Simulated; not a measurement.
# O4Sc2Rb2, a composed functional: a self-consistent calculation at fixed positions

Program: an electronic-structure code (development build), plane waves with its own PAW datasets. The cell matches entry 1528203 of the Crystallography Open Database, at 1.048 times its volume per atom.

## Input

Lengths are in Å, energies in eV and positions fractional. Keys for the starting density, mixing and convergence are left out.

```yaml
crystal:
  lattice:
    - [3.302444, 0.0, 0.0]
    - [-1.651222, 2.860001, 0.0]
    - [0.0, 0.0, 12.988325]
  atoms:
    - { symbol: O, position: [0.3333, 0.6667, 0.0837] }
    - { symbol: O, position: [0.6666, 0.3333, 0.5837] }
    - { symbol: O, position: [0.3333, 0.6667, 0.4163] }
    - { symbol: O, position: [0.6667, 0.3334, 0.9163] }
    - { symbol: Sc, position: [0.0, 0.0, 0.0] }
    - { symbol: Sc, position: [0.0, 0.0, 0.5] }
    - { symbol: Rb, position: [0.6667, 0.3333, 0.25] }
    - { symbol: Rb, position: [0.3334, 0.6667, 0.75] }
kpoints:
  mp_grid: { grid: [4, 4, 1], shift: [0, 0, 0] }
magnetization:
  spin_polarized: false
scf:
  occupations: { method: cold, width: 0.1054 }
hamiltonian:
  pseudopotentials: { kind: paw }
  xc: { exchange: pbe, correlation: pbe, exx: { coeff: 0.357 } }
basis:
  ecutwfc: 420
```

## Result

The hybrid ran on the mesh above. Its free energy and density were then corrected to a 6×6×2 mesh, by adding the change that a PBE run showed between the two meshes.

- Free energy: -13095.3944 eV per cell, -1636.9243 eV per atom (its zero depends on the PAW datasets)
- Valence electrons: 64
- k-points at the start of the run: 10
- Spin: not polarised

Electrons near each atom are the smooth valence density's integral over a sphere (radii in Å: O 0.95, Sc 1.40, Rb 1.40). The spheres may overlap, only waves up to 11 Å⁻¹ are summed, and the values aren't ionic charges.

| Atom | Electrons |
|---|---|
| O 1 | 5.72 |
| O 2 | 5.72 |
| O 3 | 5.72 |
| O 4 | 5.72 |
| Sc 5 | 9.66 |
| Sc 6 | 9.66 |
| Rb 7 | 7.53 |
| Rb 8 | 7.53 |

Long-wave Fourier components of the smooth valence density, as the integral over the cell of the density times exp(-iG·r), in electrons:

| h k l | d, Å | Re | Im |
|---|---|---|---|
| 0 0 2 | 6.494 | 15.7 | 0.00 |
| 0 0 4 | 3.247 | 12.4 | 0.00 |
| 0 1 0 | 2.860 | -1.05 | 0.00 |
| 1 0 0 | 2.860 | -1.06 | 0.00 |
| 1 -1 0 | 2.860 | -1.06 | 0.00 |
| 0 1 1 | 2.793 | 1.10 | 0.00 |
| 0 1 -1 | 2.793 | -1.11 | 0.00 |
| 1 0 1 | 2.793 | -1.11 | 0.00 |
| 1 0 -1 | 2.793 | 1.11 | 0.00 |
| 1 -1 1 | 2.793 | 1.11 | 0.00 |
| 1 -1 -1 | 2.793 | -1.11 | 0.00 |
| 0 1 2 | 2.617 | 10.4 | 0.00 |
| 0 1 -2 | 2.617 | 10.4 | 0.00 |
| 1 0 2 | 2.617 | 10.4 | 0.00 |

This state isn't known to be the ground state.
